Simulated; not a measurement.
# Mn4As2, PBE: a self-consistent calculation at fixed positions

Program: an electronic-structure code (development build), plane waves with its own PAW datasets. The cell is strained, with displaced atoms. It was generated, and needn't be a real material.

## Input

Lengths are in Å, energies in eV and positions fractional. Keys for the starting density, mixing and convergence are left out.

```yaml
crystal:
  lattice:
    - [3.802435, 0.001079, -0.018964]
    - [0.001079, 3.811478, -0.063305]
    - [-0.031589, -0.105447, 6.283002]
  atoms:
    - { symbol: Mn, position: [0.050573, 0.00723, 0.974679] }
    - { symbol: Mn, position: [0.482208, 0.497513, 0.01006] }
    - { symbol: Mn, position: [0.524625, 0.053376, 0.687082] }
    - { symbol: Mn, position: [0.987003, 0.510021, 0.326575] }
    - { symbol: As, position: [0.553421, 0.955229, 0.288029] }
    - { symbol: As, position: [0.019963, 0.553631, 0.733741] }
kpoints:
  mp_grid: { grid: [5, 5, 3], shift: [0.5, 0.0, 0.5] }
magnetization:
  spin_polarized: false
scf:
  occupations: { method: gaussian, width: 0.0123 }
  lower_state_search: "off"
hamiltonian:
  pseudopotentials: { kind: paw }
  xc: pbe
basis:
  ecutwfc: 420
```

## Result

- Free energy: -25305.5392 eV per cell, -4217.5899 eV per atom (its zero depends on the PAW datasets)
- Energy extrapolated to zero smearing: -25305.5389 eV per cell
- Valence electrons: 90
- k-points at the start of the run: 38
- Spin: not polarised

Electrons near each atom are the smooth valence density's integral over a sphere (radii in Å: Mn 1.40, As 1.40). The spheres may overlap, only waves up to 11 Å⁻¹ are summed, and the values aren't ionic charges.

| Atom | Electrons |
|---|---|
| Mn 1 | 14.77 |
| Mn 2 | 14.70 |
| Mn 3 | 14.42 |
| Mn 4 | 14.39 |
| As 5 | 14.25 |
| As 6 | 14.38 |

Long-wave Fourier components of the smooth valence density, as its integral over the cell times exp(-iG·r), in electrons:

| h k l | d, Å | Re | Im |
|---|---|---|---|
| 0 0 1 | 6.280 | 11.0 | 2.11 |
| 0 1 0 | 3.810 | -0.45 | 3.14 |
| 1 0 0 | 3.802 | 0.14 | 0.11 |
| 0 1 -1 | 3.307 | -3.87 | -2.55 |
| 1 0 -1 | 3.267 | -4.62 | -9.24 |
| 1 0 1 | 3.238 | 4.23 | -3.55 |
| 0 1 1 | 3.210 | 2.95 | 1.23 |
| 0 0 2 | 3.140 | -12.2 | 5.90 |
| 1 1 0 | 2.692 | -17.2 | 6.85 |
| 1 -1 0 | 2.691 | -16.8 | -1.45 |
| 1 1 -1 | 2.502 | 34.7 | -6.29 |
| 1 -1 1 | 2.488 | 35.4 | -2.35 |
| 0 1 -2 | 2.464 | 2.41 | 0.19 |
| 1 -1 -1 | 2.459 | 20.1 | -0.25 |

This state isn't known to be the ground state.
